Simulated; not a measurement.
# Si2LuRh2, a composed functional: a self-consistent calculation at fixed positions

Program: an electronic-structure code (development build), plane waves with its own PAW datasets. The cell is strained, with displaced atoms. It was generated, and needn't be a real material.

## Input

Lengths are in Å, energies in eV and positions fractional. Keys for the starting density, mixing and convergence are left out.

```yaml
crystal:
  lattice:
    - [0.083993, 4.233268, 0.077827]
    - [4.153958, 0.083993, -0.009572]
    - [2.130723, 2.063121, -4.953585]
  atoms:
    - { symbol: Si, position: [0.335067, 0.338902, 0.275899] }
    - { symbol: Si, position: [0.694671, 0.631411, 0.708661] }
    - { symbol: Lu, position: [0.994019, 0.995791, 0.03644] }
    - { symbol: Rh, position: [0.774882, 0.260058, 0.490167] }
    - { symbol: Rh, position: [0.208458, 0.757099, 0.521451] }
kpoints:
  mp_grid: { grid: [3, 3, 2], shift: [0, 0, 0] }
magnetization:
  spin_polarized: false
scf:
  occupations: { method: fermi_dirac }
hamiltonian:
  pseudopotentials: { kind: paw }
  xc: { exchange: pbesol, correlation: pbesol, exx: { coeff: 0.332 } }
basis:
  ecutwfc: 420
```

## Result

The hybrid ran on the mesh above. Its free energy and density were then corrected to a 5×5×4 mesh, by adding the change that a PBEsol run showed between the two meshes.

- Free energy: -28642.6921 eV per cell, -5728.5384 eV per atom (its zero depends on the PAW datasets)
- Valence electrons: 67
- k-points at the start of the run: 10
- Spin: not polarised

Electrons near each atom are the smooth valence density's integral over a sphere (radii in Å: Si 1.40, Lu 1.40, Rh 1.40). The spheres may overlap, only waves up to 11 Å⁻¹ are summed, and the values aren't ionic charges.

| Atom | Electrons |
|---|---|
| Si 1 | 3.83 |
| Si 2 | 4.16 |
| Lu 3 | 22.66 |
| Rh 4 | 16.71 |
| Rh 5 | 16.79 |

Long-wave Fourier components of the smooth valence density, as its integral over the cell times exp(-iG·r), in electrons:

| h k l | d, Å | Re | Im |
|---|---|---|---|
| 0 0 1 | 4.985 | -8.78 | -3.84 |
| 1 0 0 | 3.947 | 23.4 | 1.16 |
| 1 0 1 | 3.841 | 13.2 | -3.60 |
| 0 1 1 | 3.840 | 14.3 | -4.04 |
| 0 1 0 | 3.825 | 16.8 | 0.31 |
| 1 1 1 | 3.024 | -2.50 | -1.90 |
| 1 -1 0 | 2.905 | -1.86 | -2.42 |
| 1 0 -1 | 2.662 | 10.8 | 3.46 |
| 1 1 0 | 2.612 | 33.4 | 0.97 |
| 0 1 2 | 2.602 | 18.7 | -6.75 |
| 0 1 -1 | 2.587 | 18.1 | 3.95 |
| 1 0 2 | 2.566 | 15.2 | -6.33 |
| 1 1 2 | 2.560 | 32.7 | -7.28 |
| 1 -1 -1 | 2.543 | 31.7 | 6.34 |

This state isn't known to be the ground state.
